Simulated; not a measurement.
# Sr2H4Ge4Ga4Ca2, r2SCAN: a self-consistent calculation at fixed positions

Program: an electronic-structure code (development build), plane waves with its own PAW datasets. The cell is a stack of two films. It was generated, and needn't be a real material.

## Input

Lengths are in Å, energies in eV and positions fractional. Keys for the starting density, mixing and convergence are left out.

```yaml
crystal:
  lattice:
    - [4.431037, -0.059771, -0.014855]
    - [-0.060423, 4.463735, 0.020178]
    - [-0.049305, 0.06625, 14.719175]
  atoms:
    - { symbol: Sr, position: [0.545399, 0.74947, 0.210088] }
    - { symbol: Sr, position: [0.041711, 0.775195, 0.453553] }
    - { symbol: H, position: [0.56004, 0.666912, 0.046136] }
    - { symbol: H, position: [0.041193, 0.67468, 0.289454] }
    - { symbol: Ge, position: [0.046603, 0.209087, 0.128142] }
    - { symbol: Ge, position: [0.520342, 0.216066, 0.375621] }
    - { symbol: Ga, position: [0.568325, 0.327562, 0.040888] }
    - { symbol: Ga, position: [0.049146, 0.32096, 0.286853] }
    - { symbol: Ga, position: [0.166564, 0.947242, 0.698484] }
    - { symbol: Ga, position: [0.159604, 0.449255, 0.94012] }
    - { symbol: H, position: [0.515469, 0.968739, 0.696723] }
    - { symbol: H, position: [0.522753, 0.462194, 0.938558] }
    - { symbol: Ge, position: [0.014587, 0.450477, 0.624673] }
    - { symbol: Ge, position: [0.033856, 0.966591, 0.857928] }
    - { symbol: Ca, position: [0.603757, 0.970012, 0.54459] }
    - { symbol: Ca, position: [0.581176, 0.443076, 0.788869] }
kpoints:
  mp_grid: { grid: [4, 4, 2], shift: [0.5, 0.5, 0.0] }
magnetization:
  spin_polarized: false
scf:
  occupations: { method: cold, width: 0.01 }
  lower_state_search: "off"
hamiltonian:
  pseudopotentials: { kind: paw }
  xc: r2scan
basis:
  ecutwfc: 500
```

## Result

- Free energy: -43191.0848 eV per cell, -2699.4428 eV per atom (its zero depends on the PAW datasets)
- Energy extrapolated to zero smearing: -43191.0848 eV per cell
- Valence electrons: 152
- k-points at the start of the run: 16
- Spin: not polarised

Electrons near each atom are the smooth valence density's integral over a sphere (radii in Å: Sr 1.40, H 0.66, Ge 1.40, Ga 1.40, Ca 1.40). The spheres may overlap, only waves up to 11 Å⁻¹ are summed, and the values aren't ionic charges.

| Atom | Electrons |
|---|---|
| Sr 1 | 8.08 |
| Sr 2 | 8.20 |
| H 3 | 0.74 |
| H 4 | 0.72 |
| Ge 5 | 13.00 |
| Ge 6 | 13.06 |
| Ga 7 | 12.45 |
| Ga 8 | 12.37 |
| Ga 9 | 12.37 |
| Ga 10 | 12.21 |
| H 11 | 0.72 |
| H 12 | 0.76 |
| Ge 13 | 13.04 |
| Ge 14 | 12.97 |
| Ca 15 | 8.65 |
| Ca 16 | 8.43 |

Long-wave Fourier components of the smooth valence density, as its integral over the cell times exp(-iG·r), in electrons:

| h k l | d, Å | Re | Im |
|---|---|---|---|
| 0 0 1 | 14.719 | 3.41 | 2.02 |
| 0 0 2 | 7.359 | -5.01 | 0.18 |
| 0 0 3 | 4.906 | 8.78 | 1.90 |
| 0 1 0 | 4.462 | -3.38 | -29.2 |
| 1 0 0 | 4.430 | 20.4 | -14.1 |
| 0 1 1 | 4.281 | -29.7 | -7.69 |
| 0 1 -1 | 4.260 | 6.32 | -17.6 |
| 1 0 -1 | 4.250 | -5.97 | -16.9 |
| 1 0 1 | 4.234 | 9.37 | 6.21 |
| 0 1 2 | 3.831 | -6.69 | -0.48 |
| 1 0 -2 | 3.806 | -13.7 | 11.9 |
| 0 1 -2 | 3.801 | -6.91 | -4.01 |
| 1 0 2 | 3.784 | -7.39 | 0.40 |
| 0 0 4 | 3.680 | -15.1 | -1.68 |

This state isn't known to be the ground state.
